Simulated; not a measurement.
# Ge2H2, r2SCAN: a self-consistent calculation at fixed positions

Program: an electronic-structure code (development build), plane waves with its own PAW datasets. The cell is a known structure type with other elements put in, at an estimated volume. It was generated, and needn't be a real material.

## Input

Lengths are in Å, energies in eV and positions fractional. Keys for the starting density, mixing and convergence are left out.

```yaml
crystal:
  lattice:
    - [3.947859, 0.0, 0.0]
    - [-1.973929, 3.418949, 0.0]
    - [0.0, 0.0, 5.566171]
  atoms:
    - { symbol: Ge, position: [0.3333, 0.6667, 0.075] }
    - { symbol: Ge, position: [0.6667, 0.3333, 0.925] }
    - { symbol: H, position: [0.3333, 0.6667, 0.337963] }
    - { symbol: H, position: [0.6667, 0.3333, 0.662037] }
kpoints:
  mp_grid: { grid: [5, 5, 3], shift: [0.0, 0.0, 0.0] }
magnetization:
  spin_polarized: false
scf:
  occupations: { method: cold, width: 0.0816 }
  lower_state_search: "off"
hamiltonian:
  pseudopotentials: { kind: paw }
  xc: r2scan
basis:
  ecutwfc: 500
```

## Result

- Free energy: -8637.1480 eV per cell, -2159.2870 eV per atom (its zero depends on the PAW datasets)
- Energy extrapolated to zero smearing: -8637.1480 eV per cell
- Valence electrons: 30
- k-points at the start of the run: 24
- Spin: not polarised

Electrons near each atom are the smooth valence density's integral over a sphere (radii in Å: Ge 1.40, H 0.66). The spheres may overlap, only waves up to 11 Å⁻¹ are summed, and the values aren't ionic charges.

| Atom | Electrons |
|---|---|
| Ge 1 | 13.31 |
| Ge 2 | 13.31 |
| H 3 | 0.73 |
| H 4 | 0.73 |

Long-wave Fourier components of the smooth valence density, as the integral over the cell of the density times exp(-iG·r), in electrons:

| h k l | d, Å | Re | Im |
|---|---|---|---|
| 0 0 1 | 5.566 | 21.0 | 0.00 |
| 0 1 0 | 3.419 | -11.2 | 0.00 |
| 1 0 0 | 3.419 | -11.2 | 0.00 |
| 1 -1 0 | 3.419 | -11.2 | 0.00 |
| 1 0 1 | 2.913 | -16.6 | 0.00 |
| 1 0 -1 | 2.913 | 0.32 | 0.00 |
| 0 1 1 | 2.913 | 0.32 | 0.00 |
| 0 1 -1 | 2.913 | -16.6 | 0.00 |
| 1 -1 1 | 2.913 | 0.31 | 0.00 |
| 1 -1 -1 | 2.913 | -16.6 | 0.00 |
| 0 0 2 | 2.783 | 10.4 | 0.00 |
| 0 1 2 | 2.158 | 5.77 | 0.00 |
| 0 1 -2 | 2.158 | -14.4 | 0.00 |
| 1 0 2 | 2.158 | -14.4 | 0.00 |

This state isn't known to be the ground state.
